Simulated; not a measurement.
# Ru, a composed functional +U: a self-consistent calculation at fixed positions

Program: an electronic-structure code (development build), plane waves with its own PAW datasets. The cell is a known structure type with other elements put in, then strained and with its atoms displaced. It was generated, and needn't be a real material.

## Input

Lengths are in Å, energies in eV and positions fractional. Keys for the starting density, mixing and convergence are left out.

```yaml
crystal:
  lattice:
    - [-0.002209, 1.948919, 1.958472]
    - [1.94685, -0.001509, 1.957772]
    - [1.944451, 1.94582, 0.00089]
  atoms:
    - { symbol: Ru, position: [0.055925, 0.984368, 0.086926], spin: 2.0 }
kpoints:
  mp_grid: { grid: [8, 8, 8], shift: [0.5, 0.0, 0.0] }
magnetization:
  spin_polarized: true
scf:
  occupations: { method: cold, width: 0.1658 }
hamiltonian:
  pseudopotentials: { kind: paw }
  xc: { exchange: rpw86, correlation: pbe }
  hubbard:
    projectors: all-electron-ortho-atomic
    sites: [{ species: Ru, l: d, u_eff: 2.03 }]
basis:
  ecutwfc: 420
```

## Result

- Free energy: -5919.2451 eV per cell, -5919.2451 eV per atom (its zero depends on the PAW datasets)
- Energy extrapolated to zero smearing: -5919.2443 eV per cell
- Valence electrons: 16
- k-points at the start of the run: 256
- Spin: collinear, with every site's spin moment under 0.01 μB

Electrons near each atom are the smooth valence density's integral over a sphere (radii in Å: Ru 1.40). The spheres may overlap, only waves up to 11 Å⁻¹ are summed, and the values aren't ionic charges.

| Atom | Electrons |
|---|---|
| Ru 1 | 15.18 |

Eigenvalues of the Hubbard occupation matrices (spin up; spin down):

- Ru 1 4d: 0.70 0.70 0.71 0.75 0.75; 0.70 0.70 0.71 0.75 0.75

Long-wave Fourier components of the smooth valence density, as its integral over the cell times exp(-iG·r), in electrons:

| h k l | d, Å | Re | Im |
|---|---|---|---|
| 1 0 0 | 2.255 | 6.50 | -2.38 |
| 0 1 0 | 2.254 | 6.86 | 0.68 |
| 1 1 1 | 2.252 | 4.80 | -4.94 |
| 0 0 1 | 2.250 | 5.88 | -3.58 |
| 1 1 0 | 1.958 | 5.37 | -1.39 |
| 1 0 1 | 1.948 | 3.43 | -4.30 |
| 0 1 1 | 1.947 | 4.96 | -2.38 |
| 2 1 1 | 1.381 | 0.99 | -2.23 |
| 1 2 1 | 1.381 | 1.86 | -1.57 |
| 1 0 -1 | 1.380 | 2.39 | 0.47 |
| 0 1 -1 | 1.380 | 1.94 | 1.46 |
| 1 -1 0 | 1.379 | 2.18 | -1.05 |
| 1 1 2 | 1.375 | 0.54 | -2.34 |
| 2 1 0 | 1.180 | 1.07 | -0.74 |

This state isn't known to be the ground state.
